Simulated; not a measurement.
# SnLi8H6, a composed functional: a self-consistent calculation at fixed positions

Program: an electronic-structure code (development build), plane waves with its own PAW datasets. The cell is a known structure type with other elements put in, at an estimated volume. It was generated, and needn't be a real material.

## Input

Lengths are in Å, energies in eV and positions fractional. Keys for the starting density, mixing and convergence are left out.

```yaml
crystal:
  lattice:
    - [2.674434, 4.632252, 0.0]
    - [-2.674434, 4.632252, 0.0]
    - [0.0, -3.088168, 4.981769]
  atoms:
    - { symbol: Sn, position: [0.0, 0.0, 0.0] }
    - { symbol: Li, position: [0.44, 0.11, 0.33] }
    - { symbol: Li, position: [0.78, 0.44, 0.33] }
    - { symbol: Li, position: [0.11, 0.78, 0.33] }
    - { symbol: Li, position: [0.56, 0.89, 0.67] }
    - { symbol: Li, position: [0.22, 0.56, 0.67] }
    - { symbol: Li, position: [0.89, 0.22, 0.67] }
    - { symbol: Li, position: [0.33, 0.33, 0.99] }
    - { symbol: Li, position: [0.67, 0.67, 0.01] }
    - { symbol: H, position: [0.393, 0.773, 0.249] }
    - { symbol: H, position: [0.083, 0.393, 0.249] }
    - { symbol: H, position: [0.773, 0.083, 0.249] }
    - { symbol: H, position: [0.607, 0.227, 0.751] }
    - { symbol: H, position: [0.917, 0.607, 0.751] }
    - { symbol: H, position: [0.227, 0.917, 0.751] }
kpoints:
  mp_grid: { grid: [4, 4, 4], shift: [0.0, 0.0, 0.0] }
magnetization:
  spin_polarized: false
scf:
  occupations: { method: cold, width: 0.1405 }
  lower_state_search: "off"
hamiltonian:
  pseudopotentials: { kind: paw }
  xc: { exchange: { pbe: 0.86, rpw86: 0.14 }, correlation: lyp }
basis:
  ecutwfc: 420
```

## Result

- Free energy: -7757.4906 eV per cell, -517.1660 eV per atom (its zero depends on the PAW datasets)
- Energy extrapolated to zero smearing: -7757.4917 eV per cell
- Valence electrons: 44
- k-points at the start of the run: 14
- Spin: not polarised

Electrons near each atom are the smooth valence density's integral over a sphere (radii in Å: Sn 1.40, Li 1.40, H 0.66). The spheres may overlap, only waves up to 11 Å⁻¹ are summed, and the values aren't ionic charges.

| Atom | Electrons |
|---|---|
| Sn 1 | 12.73 |
| Li 2 | 3.29 |
| Li 3 | 3.29 |
| Li 4 | 3.29 |
| Li 5 | 3.29 |
| Li 6 | 3.29 |
| Li 7 | 3.29 |
| Li 8 | 2.84 |
| Li 9 | 2.84 |
| H 10 | 0.69 |
| H 11 | 0.69 |
| H 12 | 0.69 |
| H 13 | 0.69 |
| H 14 | 0.69 |
| H 15 | 0.69 |

Long-wave Fourier components of the smooth valence density, as its integral over the cell times exp(-iG·r), in electrons:

| h k l | d, Å | Re | Im |
|---|---|---|---|
| 0 0 1 | 4.982 | 8.79 | 0.00 |
| 0 1 0 | 4.425 | 8.94 | 0.00 |
| 1 0 0 | 4.425 | 8.94 | 0.00 |
| 1 1 -1 | 4.425 | 8.94 | 0.00 |
| 0 1 -1 | 3.937 | 7.95 | 0.00 |
| 1 0 -1 | 3.937 | 7.95 | 0.00 |
| 1 1 0 | 3.937 | 7.95 | 0.00 |
| 0 1 1 | 2.908 | 6.22 | 0.00 |
| 1 0 1 | 2.908 | 6.22 | 0.00 |
| 1 1 -2 | 2.908 | 6.22 | 0.00 |
| 1 -1 0 | 2.674 | 3.60 | 0.00 |
| 1 2 -1 | 2.674 | 3.60 | 0.00 |
| 2 1 -1 | 2.674 | 3.60 | 0.00 |
| 0 1 -2 | 2.512 | 4.60 | 0.00 |

This state isn't known to be the ground state.
